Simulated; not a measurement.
# Pt2F7Ni2, a composed functional: a self-consistent calculation at fixed positions

Program: an electronic-structure code (development build), plane waves with its own PAW datasets. The system is an isolated atom, molecule or cluster in a periodic box.

## Input

Lengths are in Å, energies in eV and positions fractional. Keys for the starting density, mixing and convergence are left out.

```yaml
crystal:
  lattice:
    - [17.455385, 0.0, 0.0]
    - [0.0, 17.455385, 0.0]
    - [0.0, 0.0, 17.455385]
  atoms:
    - { symbol: Pt, position: [0.5, 0.5, 0.5] }
    - { symbol: F, position: [0.535575582, 0.578533746, 0.56426272] }
    - { symbol: F, position: [0.550224352, 0.429923735, 0.56426272] }
    - { symbol: F, position: [0.464424418, 0.421466254, 0.43573728] }
    - { symbol: F, position: [0.585799934, 0.50845748, 0.43573728] }
    - { symbol: F, position: [0.414200066, 0.49154252, 0.56426272] }
    - { symbol: F, position: [0.449775648, 0.570076265, 0.43573728] }
    - { symbol: Ni, position: [0.360487912, 0.580547431, 0.370958393], spin: 2 }
    - { symbol: Ni, position: [0.639512088, 0.580547431, 0.370958393], spin: 2 }
    - { symbol: F, position: [0.306775758, 0.50845748, 0.43573728] }
    - { symbol: Pt, position: [0.220975824, 0.5, 0.5] }
kpoints:
  mp_grid: { grid: [1, 1, 1], shift: [0.0, 0.0, 0.0] }
magnetization:
  spin_polarized: true
scf:
  occupations: { method: gaussian, width: 0.0177 }
hamiltonian:
  pseudopotentials: { kind: paw }
  xc: { exchange: { rpw86: 0.79, b88: 0.21 }, correlation: pbe }
basis:
  ecutwfc: 420
```

## Result

- Free energy: -42594.4513 eV per cell, -3872.2228 eV per atom (its zero depends on the PAW datasets)
- Energy extrapolated to zero smearing: -42594.4507 eV per cell
- Valence electrons: 121
- k-points at the start of the run: 1
- Spin: collinear
- Total spin moment of the cell: about 3.0 μB

Electrons near each atom are the smooth valence density's integral over a sphere (radii in Å: Pt 1.40, F 0.96, Ni 1.38). The spheres may overlap, only waves up to 11 Å⁻¹ are summed, and the values aren't ionic charges. The spin moments are the program's own, from other spheres that don't overlap.

| Atom | Electrons | Spin moment, μB |
|---|---|---|
| Pt 1 | 18.11 | 0.16 |
| F 2 | 6.71 | 0.04 |
| F 3 | 6.69 | 0.02 |
| F 4 | 6.71 | 0.04 |
| F 5 | 6.76 | 0.05 |
| F 6 | 6.69 | 0.04 |
| F 7 | 6.78 | 0.04 |
| Ni 8 | 17.17 | 1.00 |
| Ni 9 | 16.96 | 0.90 |
| F 10 | 6.72 | 0.06 |
| Pt 11 | 16.76 | 0.24 |

Long-wave Fourier components of the smooth valence density, as its integral over the cell times exp(-iG·r), in electrons:

| h k l | d, Å | Re | Im |
|---|---|---|---|
| 0 0 1 | 17.455 | -105 | -28.0 |
| 0 1 0 | 17.455 | -112 | 17.2 |
| 1 0 0 | 17.455 | -78.7 | -23.9 |
| 0 1 1 | 12.343 | 110 | 12.8 |
| 0 1 -1 | 12.343 | 85.5 | -36.5 |
| 1 0 1 | 12.343 | 64.9 | 39.9 |
| 1 0 -1 | 12.343 | 70.3 | 6.16 |
| 1 1 0 | 12.343 | 72.5 | 12.7 |
| 1 -1 0 | 12.343 | 71.7 | 34.3 |
| 1 1 1 | 10.078 | -67.9 | -30.2 |
| 1 1 -1 | 10.078 | -57.3 | -0.40 |
| 1 -1 1 | 10.078 | -51.9 | -44.7 |
| 1 -1 -1 | 10.078 | -71.9 | -15.5 |
| 0 0 2 | 8.728 | 65.1 | 38.9 |

This state isn't known to be the ground state.
